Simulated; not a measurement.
# Tl2Fe4O4, PBE +U: a self-consistent calculation at fixed positions

Program: an electronic-structure code (development build), plane waves with its own PAW datasets. The cell is a known structure type with other elements put in, at an estimated volume. It was generated, and needn't be a real material.

## Input

Lengths are in Å, energies in eV and positions fractional. Keys for the starting density, mixing and convergence are left out.

```yaml
crystal:
  lattice:
    - [0.0, 5.91843966, 0.0]
    - [5.40306927, 0.0, 0.0]
    - [2.70153464, 2.95921934, -4.38308767]
  atoms:
    - { symbol: Tl, position: [0.359, 0.109, 0.782] }
    - { symbol: Tl, position: [0.641, 0.891, 0.218] }
    - { symbol: Fe, position: [0.5, 0.5, 0.0] }
    - { symbol: Fe, position: [0.0, 0.5, 0.0] }
    - { symbol: O, position: [0.834, 0.298, 0.404] }
    - { symbol: O, position: [0.262, 0.298, 0.404] }
    - { symbol: O, position: [0.166, 0.702, 0.596] }
    - { symbol: O, position: [0.738, 0.702, 0.596] }
    - { symbol: Fe, position: [0.0, 0.0, 0.5] }
    - { symbol: Fe, position: [0.0, 0.5, 0.5] }
kpoints:
  mp_grid: { grid: [4, 4, 4], shift: [0.0, 0.0, 0.0] }
magnetization:
  spin_polarized: true
scf:
  occupations: { method: fermi_dirac }
hamiltonian:
  pseudopotentials: { kind: paw }
  xc: pbe
  hubbard:
    projectors: all-electron-ortho-atomic
    sites:
      - { species: Fe, l: d, u_eff: 4.51 }
      - { species: O, l: p, u_eff: 5.62 }
basis:
  ecutwfc: 420
```

## Result

- Free energy: -43060.3067 eV per cell, -4306.0307 eV per atom (its zero depends on the PAW datasets)
- Energy extrapolated to zero smearing: -43060.2906 eV per cell
- Valence electrons: 114
- k-points at the start of the run: 36 (the crystal's symmetry wasn't imposed)
- Spin: collinear
- Total spin moment of the cell: about 1.9 μB

Electrons near each atom are the smooth valence density's integral over a sphere (radii in Å: Tl 1.40, Fe 1.40, O 0.95). The spheres may overlap, only waves up to 11 Å⁻¹ are summed, and the values aren't ionic charges. The spin moments are the program's own, from other spheres that don't overlap.

| Atom | Electrons | Spin moment, μB |
|---|---|---|
| Tl 1 | 11.26 | 0.01 |
| Tl 2 | 11.26 | 0.01 |
| Fe 3 | 16.21 | -2.66 |
| Fe 4 | 16.21 | -2.67 |
| O 5 | 5.93 | 0.08 |
| O 6 | 5.93 | 0.08 |
| O 7 | 5.93 | 0.08 |
| O 8 | 5.93 | 0.08 |
| Fe 9 | 16.32 | 3.30 |
| Fe 10 | 16.32 | 3.30 |

Long-wave Fourier components of the smooth valence density, as its integral over the cell times exp(-iG·r), in electrons:

| h k l | d, Å | Re | Im |
|---|---|---|---|
| 1 0 0 | 4.905 | 19.5 | 0.00 |
| 1 0 1 | 4.905 | -19.5 | 0.00 |
| 0 1 1 | 4.600 | -18.5 | 0.00 |
| 0 1 0 | 4.600 | -18.5 | 0.00 |
| 0 0 1 | 4.383 | -13.4 | 0.00 |
| 2 0 1 | 2.959 | 2.59 | 0.00 |
| 1 -1 -1 | 2.951 | -15.5 | 0.00 |
| 1 1 0 | 2.951 | -15.5 | 0.00 |
| 1 1 2 | 2.951 | 15.5 | 0.00 |
| 1 -1 1 | 2.951 | 15.5 | 0.00 |
| 0 2 1 | 2.701 | 29.2 | 0.00 |
| 1 0 -1 | 2.620 | -33.6 | 0.00 |
| 1 0 2 | 2.620 | 33.6 | 0.00 |
| 0 1 2 | 2.570 | -13.2 | 0.00 |

This state isn't known to be the ground state.
